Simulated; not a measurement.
# AsLu, HSE06: a self-consistent calculation at fixed positions

Program: an electronic-structure code (development build), plane waves with its own PAW datasets. The cell is a known structure type with other elements put in, at an estimated volume. It was generated, and needn't be a real material.

## Input

Lengths are in Å, energies in eV and positions fractional. Keys for the starting density, mixing and convergence are left out.

```yaml
crystal:
  lattice:
    - [0.0, 2.875033, 2.875033]
    - [2.875033, 0.0, 2.875033]
    - [2.875033, 2.875033, 0.0]
  atoms:
    - { symbol: As, position: [0.5, 0.5, 0.5] }
    - { symbol: Lu, position: [0.0, 0.0, 0.0] }
kpoints:
  mp_grid: { grid: [3, 3, 3], shift: [0, 0, 0] }
magnetization:
  spin_polarized: false
scf:
  occupations: { method: fermi_dirac }
hamiltonian:
  pseudopotentials: { kind: paw }
  xc: hse06
basis:
  ecutwfc: 420
```

## Result

The hybrid ran on the mesh above. Its free energy and density were then corrected to a 5×5×5 mesh, by adding the change that a PBE run showed between the two meshes.

- Free energy: -19592.6508 eV per cell, -9796.3254 eV per atom (its zero depends on the PAW datasets)
- Valence electrons: 40
- k-points at the start of the run: 4
- Spin: not polarised

Electrons near each atom are the smooth valence density's integral over a sphere (radii in Å: As 1.40, Lu 1.40). The spheres may overlap, only waves up to 11 Å⁻¹ are summed, and the values aren't ionic charges.

| Atom | Electrons |
|---|---|
| As 1 | 14.27 |
| Lu 2 | 22.76 |

Long-wave Fourier components of the smooth valence density, as its integral over the cell times exp(-iG·r), in electrons:

| h k l | d, Å | Re | Im |
|---|---|---|---|
| 0 0 1 | 3.320 | 7.29 | 0.00 |
| 0 1 0 | 3.320 | 7.29 | 0.00 |
| 1 0 0 | 3.320 | 7.29 | 0.00 |
| 1 1 1 | 3.320 | 7.29 | 0.00 |
| 0 1 1 | 2.875 | 26.5 | 0.00 |
| 1 0 1 | 2.875 | 26.5 | 0.00 |
| 1 1 0 | 2.875 | 26.5 | 0.00 |
| 1 2 1 | 2.033 | 20.0 | 0.00 |
| 2 1 1 | 2.033 | 20.0 | 0.00 |
| 0 1 -1 | 2.033 | 20.0 | 0.00 |
| 1 0 -1 | 2.033 | 20.0 | 0.00 |
| 1 1 2 | 2.033 | 20.0 | 0.00 |
| 1 -1 0 | 2.033 | 20.0 | 0.00 |
| 0 1 2 | 1.734 | 4.66 | 0.00 |

This state isn't known to be the ground state.
